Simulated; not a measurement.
# O6RuBa2Ho, a composed functional +U: a self-consistent calculation at fixed positions

Program: an electronic-structure code (development build), plane waves with its own PAW datasets. The cell is a slab in vacuum. It was generated, and needn't be a real material.

## Input

Lengths are in Å, energies in eV and positions fractional. Keys for the starting density, mixing and convergence are left out.

```yaml
crystal:
  lattice:
    - [5.804795, 0.0, 0.0]
    - [2.88156, 5.073332, 0.0]
    - [0.0, 0.0, 20.32549931]
  atoms:
    - { symbol: O, position: [0.049831, 0.544501, 0.57127851] }
    - { symbol: O, position: [0.552859, 0.067039, 0.58096194] }
    - { symbol: O, position: [0.356233, 0.901249, 0.47850777] }
    - { symbol: O, position: [0.904438, 0.370134, 0.47738008] }
    - { symbol: O, position: [0.38606, 0.35789, 0.47597451] }
    - { symbol: O, position: [0.063238, 0.096309, 0.58180609] }
    - { symbol: Ru, position: [0.236169, 0.219374, 0.51882611], spin: 2.0 }
    - { symbol: Ba, position: [0.534866, 0.594113, 0.57858665] }
    - { symbol: Ba, position: [0.855548, 0.901636, 0.47078403] }
    - { symbol: Ho, position: [0.533404, 0.525614, 0.41819391], spin: -4.0 }
kpoints:
  mp_grid: { grid: [4, 4, 1], shift: [0.5, 0.0, 0.0] }
magnetization:
  spin_polarized: true
scf:
  occupations: { method: gaussian, width: 0.0326 }
hamiltonian:
  pseudopotentials: { kind: paw }
  xc: { exchange: { slater: 0.25, b88: 0.75 }, correlation: lyp }
  hubbard:
    projectors: all-electron-ortho-atomic
    sites: [{ species: Ho, l: f, u: 4.4, j: 0.66 }]
efield:
  axis: 3
  dipole_correction: true
basis:
  ecutwfc: 420
```

## Result

- Free energy: -32298.2426 eV per cell, -3229.8243 eV per atom (its zero depends on the PAW datasets)
- Energy extrapolated to zero smearing: -32298.2411 eV per cell
- Valence electrons: 93
- k-points at the start of the run: 8
- Spin: collinear
- Total spin moment of the cell: about -1.2 μB

Electrons near each atom are the smooth valence density's integral over a sphere (radii in Å: O 0.95, Ru 1.40, Ba 1.40, Ho 1.40). The spheres may overlap, only waves up to 11 Å⁻¹ are summed, and the values aren't ionic charges. The spin moments are the program's own, from other spheres that don't overlap.

| Atom | Electrons | Spin moment, μB |
|---|---|---|
| O 1 | 5.55 | 0.13 |
| O 2 | 5.50 | 0.15 |
| O 3 | 5.77 | 0.06 |
| O 4 | 5.72 | 0.03 |
| O 5 | 5.97 | 0.04 |
| O 6 | 5.51 | 0.28 |
| Ru 7 | 16.72 | 0.66 |
| Ba 8 | 7.37 | 0.01 |
| Ba 9 | 7.40 | 0.02 |
| Ho 10 | 19.29 | -3.31 |

Eigenvalues of the Hubbard occupation matrices (spin up; spin down):

- Ho 10 4f: 0.00 0.01 0.01 0.56 0.99 1.00 1.00; 0.99 1.00 1.00 1.00 1.00 1.00 1.00

Long-wave Fourier components of the smooth valence density, as its integral over the cell times exp(-iG·r), in electrons:

| h k l | d, Å | Re | Im |
|---|---|---|---|
| 0 0 1 | 20.326 | -85.4 | 0.53 |
| 0 0 2 | 10.163 | 65.1 | -0.65 |
| 0 0 3 | 6.775 | -38.6 | -0.08 |
| 0 0 4 | 5.081 | 13.3 | 1.73 |
| 0 1 0 | 5.073 | -13.1 | -11.5 |
| 1 0 0 | 5.048 | -15.9 | -9.52 |
| 1 1 0 | 5.030 | 1.50 | -11.3 |
| 0 1 1 | 4.922 | 14.1 | 19.7 |
| 0 1 -1 | 4.922 | 8.00 | 3.49 |
| 1 0 1 | 4.899 | 17.2 | 17.3 |
| 1 0 -1 | 4.899 | 9.72 | 2.33 |
| 1 1 1 | 4.882 | -0.63 | 0.49 |
| 1 1 -1 | 4.882 | 1.45 | 19.7 |
| 0 1 2 | 4.539 | -10.9 | -25.5 |

This state isn't known to be the ground state. An open f shell has many self-consistent states, and a run often ends in a higher one.
